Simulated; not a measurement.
# FeLi2, PBE: a self-consistent calculation at fixed positions

Program: an electronic-structure code (development build), plane waves with its own PAW datasets. The cell is a known structure type with other elements put in, at an estimated volume. It was generated, and needn't be a real material.

## Input

Lengths are in Å, energies in eV and positions fractional. Keys for the starting density, mixing and convergence are left out.

```yaml
crystal:
  lattice:
    - [2.96400142, 0.0, 0.0]
    - [-1.48200071, 2.5669046, 0.0]
    - [0.0, -1.71126703, 4.75142986]
  atoms:
    - { symbol: Fe, position: [0.0, 0.0, 0.0], spin: 4, spin_axis: [1.0, 0.0, 0.0] }
    - { symbol: Li, position: [0.58673, 0.17347, 0.7602] }
    - { symbol: Li, position: [0.41327, 0.82653, 0.2398] }
kpoints:
  mp_grid: { grid: [7, 7, 4], shift: [0.0, 0.0, 0.0] }
magnetization:
  noncollinear: true
  spin_orbit: false
  spin_spiral: { q: [0.0, 0.0, 0.5] }
scf:
  occupations: { method: fermi_dirac, width: 0.0668 }
hamiltonian:
  pseudopotentials: { kind: paw }
  xc: pbe
basis:
  ecutwfc: 420
```

## Result

- Free energy: -4886.0771 eV per cell, -1628.6924 eV per atom (its zero depends on the PAW datasets)
- Energy extrapolated to zero smearing: -4886.0651 eV per cell
- Valence electrons: 22
- k-points at the start of the run: 196 (the crystal's symmetry wasn't imposed)
- Spin: spinor wavefunctions

Electrons near each atom are the smooth valence density's integral over a sphere (radii in Å: Fe 1.40, Li 1.40). The spheres may overlap, only waves up to 11 Å⁻¹ are summed, and the values aren't ionic charges. The spin moments are the program's own, under a smooth weight round each atom that overlaps its neighbours', so an atom can show some of a neighbour's spin and they needn't add up to the total. Each is in the spiral's frame at its atom.

| Atom | Electrons | Spin moment (x, y, z), μB |
|---|---|---|
| Fe 1 | 15.75 | 1.97, 0.00, 0.00 |
| Li 2 | 3.86 | 0.10, 0.09, 0.00 |
| Li 3 | 3.86 | 0.10, -0.09, 0.00 |

Long-wave Fourier components of the smooth valence density, as its integral over the cell times exp(-iG·r), in electrons:

| h k l | d, Å | Re | Im |
|---|---|---|---|
| 0 0 1 | 4.751 | 14.2 | 0.00 |
| 0 1 -1 | 2.526 | 7.38 | 0.00 |
| 1 0 0 | 2.526 | 7.38 | 0.00 |
| 1 -1 0 | 2.526 | 7.38 | 0.00 |
| 0 1 0 | 2.415 | 11.3 | 0.00 |
| 1 0 -1 | 2.415 | 11.3 | 0.00 |
| 1 -1 1 | 2.415 | 11.3 | 0.00 |
| 0 0 2 | 2.376 | 6.57 | 0.00 |
| 0 1 -2 | 2.083 | 6.98 | 0.00 |
| 1 0 1 | 2.083 | 6.98 | 0.00 |
| 1 -1 -1 | 2.083 | 6.98 | 0.00 |
| 0 1 1 | 1.908 | 10.7 | 0.00 |
| 1 0 -2 | 1.908 | 10.7 | 0.00 |
| 1 -1 2 | 1.908 | 10.7 | 0.00 |

This state isn't known to be the ground state.
